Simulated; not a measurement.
# Cu2O4K2, PBE with spin-orbit coupling: a self-consistent calculation at fixed positions

Program: an electronic-structure code (development build), plane waves with its own PAW datasets. The cell is a known structure type with other elements put in, at an estimated volume. It was generated, and needn't be a real material.

## Input

Lengths are in Å, energies in eV and positions fractional. Keys for the starting density, mixing and convergence are left out.

```yaml
crystal:
  lattice:
    - [4.57857089, 0.0, 0.0]
    - [2.28928495, -5.75673872, 0.0]
    - [0.0, 0.0, -5.20118015]
  atoms:
    - { symbol: Cu, position: [0.0, 0.0, 0.75], spin: 1, spin_axis: [0.0, 0.0, -1.0] }
    - { symbol: Cu, position: [0.0, 0.0, 0.25], spin: 1, spin_axis: [0.0, 0.0, -1.0] }
    - { symbol: O, position: [0.104, 0.792, 0.0] }
    - { symbol: O, position: [0.896, 0.208, 0.5] }
    - { symbol: O, position: [0.896, 0.208, 0.0] }
    - { symbol: O, position: [0.104, 0.792, 0.5] }
    - { symbol: K, position: [0.308, 0.384, 0.75] }
    - { symbol: K, position: [0.692, 0.616, 0.25] }
kpoints:
  mp_grid: { grid: [4, 3, 4], shift: [0.5, 0.5, 0.0] }
magnetization:
  noncollinear: true
  spin_orbit: true
scf:
  occupations: { method: fermi_dirac }
hamiltonian:
  pseudopotentials: { kind: paw_fr }
  xc: pbe
basis:
  ecutwfc: 420
```

## Result

- Free energy: -18594.2856 eV per cell, -2324.2857 eV per atom (its zero depends on the PAW datasets)
- Energy extrapolated to zero smearing: -18594.2844 eV per cell
- Valence electrons: 80
- k-points at the start of the run: 18
- Spin: spinor wavefunctions, with every site's spin moment under 0.01 μB

Electrons near each atom are the smooth valence density's integral over a sphere (radii in Å: Cu 1.40, O 0.95, K 1.40). The spheres may overlap, only waves up to 11 Å⁻¹ are summed, and the values aren't ionic charges.

| Atom | Electrons |
|---|---|
| Cu 1 | 20.58 |
| Cu 2 | 20.58 |
| O 3 | 5.71 |
| O 4 | 5.71 |
| O 5 | 5.71 |
| O 6 | 5.71 |
| K 7 | 7.88 |
| K 8 | 7.88 |

Long-wave Fourier components of the smooth valence density, as its integral over the cell times exp(-iG·r), in electrons:

| h k l | d, Å | Re | Im |
|---|---|---|---|
| 0 1 0 | 5.757 | 29.5 | 0.00 |
| 1 0 0 | 4.255 | 44.7 | 0.00 |
| 1 1 0 | 4.255 | 44.7 | 0.00 |
| 0 1 1 | 3.859 | 8.19 | 0.00 |
| 0 1 -1 | 3.859 | -8.19 | 0.00 |
| 1 0 1 | 3.293 | 10.3 | 0.00 |
| 1 0 -1 | 3.293 | -10.3 | 0.00 |
| 1 1 1 | 3.293 | -10.3 | 0.00 |
| 1 1 -1 | 3.293 | 10.3 | 0.00 |
| 1 2 0 | 2.941 | 30.5 | 0.00 |
| 1 -1 0 | 2.941 | 30.5 | 0.00 |
| 0 2 0 | 2.878 | 14.0 | 0.00 |
| 0 0 2 | 2.601 | -19.3 | 0.00 |
| 1 2 1 | 2.560 | 3.99 | 0.00 |

This state isn't known to be the ground state.
